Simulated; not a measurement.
# F6NiMn, r2SCAN: a self-consistent calculation at fixed positions

Program: an electronic-structure code (development build), plane waves with its own PAW datasets. The cell is a known structure type with other elements put in, then strained and with its atoms displaced. It was generated, and needn't be a real material.

## Input

Lengths are in Å, energies in eV and positions fractional. Keys for the starting density, mixing and convergence are left out.

```yaml
crystal:
  lattice:
    - [5.018729, -0.002281, 0.007193]
    - [-2.511339, 4.356493, -0.005125]
    - [0.008019, -2.90521, 4.68725]
  atoms:
    - { symbol: F, position: [0.238919, 0.877186, 0.745659] }
    - { symbol: F, position: [0.862314, 0.107883, 0.764306] }
    - { symbol: F, position: [0.651519, 0.537051, 0.761714] }
    - { symbol: F, position: [0.757783, 0.106666, 0.239407] }
    - { symbol: F, position: [0.137446, 0.898964, 0.243403] }
    - { symbol: F, position: [0.35081, 0.483025, 0.243416] }
    - { symbol: Ni, position: [0.004127, 0.002293, 0.002958] }
    - { symbol: Mn, position: [0.490245, 0.997437, 0.505204] }
kpoints:
  mp_grid: { grid: [4, 5, 4], shift: [0.5, 0.5, 0.0] }
magnetization:
  spin_polarized: false
scf:
  occupations: { method: cold, width: 0.0956 }
  lower_state_search: "off"
hamiltonian:
  pseudopotentials: { kind: paw }
  xc: r2scan
basis:
  ecutwfc: 500
```

## Result

- Free energy: -14605.3113 eV per cell, -1825.6639 eV per atom (its zero depends on the PAW datasets)
- Energy extrapolated to zero smearing: -14605.3054 eV per cell
- Valence electrons: 75
- k-points at the start of the run: 40
- Spin: not polarised

Electrons near each atom are the smooth valence density's integral over a sphere (radii in Å: F 0.96, Ni 1.38, Mn 1.40). The spheres may overlap, only waves up to 11 Å⁻¹ are summed, and the values aren't ionic charges.

| Atom | Electrons |
|---|---|
| F 1 | 6.70 |
| F 2 | 6.69 |
| F 3 | 6.70 |
| F 4 | 6.69 |
| F 5 | 6.71 |
| F 6 | 6.70 |
| Ni 7 | 18.49 |
| Mn 8 | 14.45 |

Long-wave Fourier components of the smooth valence density, as its integral over the cell times exp(-iG·r), in electrons:

| h k l | d, Å | Re | Im |
|---|---|---|---|
| 0 0 1 | 4.686 | 4.99 | 0.08 |
| 0 1 -1 | 4.161 | 6.02 | -0.55 |
| 1 0 0 | 4.155 | 4.69 | -1.01 |
| 1 -1 0 | 4.152 | 5.04 | 0.14 |
| 1 -1 1 | 3.704 | 31.8 | 0.16 |
| 0 1 0 | 3.701 | 32.2 | 0.97 |
| 1 0 -1 | 3.694 | 32.4 | 1.72 |
| 0 1 -2 | 2.736 | 16.1 | 0.86 |
| 1 0 1 | 2.736 | 16.5 | 0.68 |
| 1 -1 -1 | 2.730 | 17.5 | 1.55 |
| 1 -2 1 | 2.514 | 8.55 | -1.08 |
| 1 1 -1 | 2.512 | 8.53 | 1.13 |
| 2 -1 0 | 2.509 | 7.50 | 0.66 |
| 1 -1 2 | 2.365 | 1.49 | -0.16 |

This state isn't known to be the ground state.
